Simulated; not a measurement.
# TlIn, a composed functional: a self-consistent calculation at fixed positions

Program: an electronic-structure code (development build), plane waves with its own PAW datasets. The cell is a known structure type with other elements put in, at an estimated volume. It was generated, and needn't be a real material.

## Input

Lengths are in Å, energies in eV and positions fractional. Keys for the starting density, mixing and convergence are left out.

```yaml
crystal:
  lattice:
    - [0.0, 3.069851, 3.069851]
    - [3.069851, 0.0, 3.069851]
    - [3.069851, 3.069851, 0.0]
  atoms:
    - { symbol: Tl, position: [0.0, 0.0, 0.0] }
    - { symbol: In, position: [0.5, 0.5, 0.5] }
kpoints:
  mp_grid: { grid: [5, 5, 5], shift: [0.0, 0.0, 0.0] }
magnetization:
  spin_polarized: false
scf:
  occupations: { method: fermi_dirac }
  lower_state_search: "off"
hamiltonian:
  pseudopotentials: { kind: paw }
  xc: { exchange: pbe, correlation: pbe }
basis:
  ecutwfc: 420
```

## Result

- Free energy: -17041.7424 eV per cell, -8520.8712 eV per atom (its zero depends on the PAW datasets)
- Energy extrapolated to zero smearing: -17041.7348 eV per cell
- Valence electrons: 26
- k-points at the start of the run: 10
- Spin: not polarised

Electrons near each atom are the smooth valence density's integral over a sphere (radii in Å: Tl 1.40, In 1.40). The spheres may overlap, only waves up to 11 Å⁻¹ are summed, and the values aren't ionic charges.

| Atom | Electrons |
|---|---|
| Tl 1 | 11.32 |
| In 2 | 11.40 |

Long-wave Fourier components of the smooth valence density, as its integral over the cell times exp(-iG·r), in electrons:

| h k l | d, Å | Re | Im |
|---|---|---|---|
| 0 0 1 | 3.545 | -0.50 | 0.00 |
| 0 1 0 | 3.545 | -0.50 | 0.00 |
| 1 0 0 | 3.545 | -0.50 | 0.00 |
| 1 1 1 | 3.545 | -0.50 | 0.00 |
| 0 1 1 | 3.070 | 14.7 | 0.00 |
| 1 0 1 | 3.070 | 14.7 | 0.00 |
| 1 1 0 | 3.070 | 14.7 | 0.00 |
| 0 1 -1 | 2.171 | 9.71 | 0.00 |
| 1 0 -1 | 2.171 | 9.71 | 0.00 |
| 1 1 2 | 2.171 | 9.71 | 0.00 |
| 1 2 1 | 2.171 | 9.71 | 0.00 |
| 1 -1 0 | 2.171 | 9.71 | 0.00 |
| 2 1 1 | 2.171 | 9.71 | 0.00 |
| 0 1 2 | 1.851 | -0.98 | 0.00 |

This state isn't known to be the ground state.
